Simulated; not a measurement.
# ScCd4Al8, PBE: a self-consistent calculation at fixed positions

Program: an electronic-structure code (development build), plane waves with its own PAW datasets. The cell is a known structure type with other elements put in, at an estimated volume. It was generated, and needn't be a real material.

## Input

Lengths are in Å, energies in eV and positions fractional. Keys for the starting density, mixing and convergence are left out.

```yaml
crystal:
  lattice:
    - [0.0, 0.0, 5.420725]
    - [4.696734, -4.696734, 2.710362]
    - [4.696734, 4.696734, -2.710362]
  atoms:
    - { symbol: Sc, position: [0.0, 0.0, 0.0] }
    - { symbol: Cd, position: [0.5, 0.0, 0.5] }
    - { symbol: Cd, position: [0.5, 0.5, 0.0] }
    - { symbol: Cd, position: [0.0, 0.0, 0.5] }
    - { symbol: Cd, position: [0.0, 0.5, 0.0] }
    - { symbol: Al, position: [0.5, 0.781, 0.781] }
    - { symbol: Al, position: [0.281, 0.219, 0.781] }
    - { symbol: Al, position: [0.5, 0.219, 0.219] }
    - { symbol: Al, position: [0.719, 0.781, 0.219] }
    - { symbol: Al, position: [0.0, 0.3378, 0.3378] }
    - { symbol: Al, position: [0.3378, 0.6622, 0.3378] }
    - { symbol: Al, position: [0.0, 0.6622, 0.6622] }
    - { symbol: Al, position: [0.6622, 0.3378, 0.6622] }
kpoints:
  mp_grid: { grid: [4, 3, 3], shift: [0.0, 0.5, 0.5] }
magnetization:
  spin_polarized: false
scf:
  occupations: { method: fermi_dirac }
  lower_state_search: "off"
hamiltonian:
  pseudopotentials: { kind: paw }
  xc: pbe
basis:
  ecutwfc: 420
```

## Result

- Free energy: -39450.4717 eV per cell, -3034.6517 eV per atom (its zero depends on the PAW datasets)
- Energy extrapolated to zero smearing: -39450.3564 eV per cell
- Valence electrons: 115
- k-points at the start of the run: 14
- Spin: not polarised

Electrons near each atom are the smooth valence density's integral over a sphere (radii in Å: Sc 1.40, Cd 1.40, Al 1.40). The spheres may overlap, only waves up to 11 Å⁻¹ are summed, and the values aren't ionic charges.

| Atom | Electrons |
|---|---|
| Sc 1 | 9.35 |
| Cd 2 | 19.10 |
| Cd 3 | 19.10 |
| Cd 4 | 19.10 |
| Cd 5 | 19.10 |
| Al 6 | 2.10 |
| Al 7 | 2.10 |
| Al 8 | 2.10 |
| Al 9 | 2.10 |
| Al 10 | 1.98 |
| Al 11 | 1.98 |
| Al 12 | 1.98 |
| Al 13 | 1.98 |

Long-wave Fourier components of the smooth valence density, as its integral over the cell times exp(-iG·r), in electrons:

| h k l | d, Å | Re | Im |
|---|---|---|---|
| 0 1 0 | 6.642 | 6.68 | 0.00 |
| 0 0 1 | 6.642 | 6.68 | 0.00 |
| 0 1 1 | 4.697 | -56.5 | 0.00 |
| 0 1 -1 | 4.697 | -56.5 | 0.00 |
| 1 0 0 | 4.695 | 6.20 | 0.00 |
| 1 0 -1 | 4.695 | 6.17 | 0.00 |
| 1 1 0 | 4.695 | 6.17 | 0.00 |
| 1 1 -1 | 4.695 | 6.17 | 0.00 |
| 0 2 0 | 3.321 | 60.1 | 0.00 |
| 0 0 2 | 3.321 | 60.1 | 0.00 |
| 1 1 1 | 3.321 | 6.42 | 0.00 |
| 1 2 0 | 3.321 | 6.42 | 0.00 |
| 1 2 -1 | 3.321 | 6.42 | 0.00 |
| 1 -1 -1 | 3.321 | 6.42 | 0.00 |

This state isn't known to be the ground state.
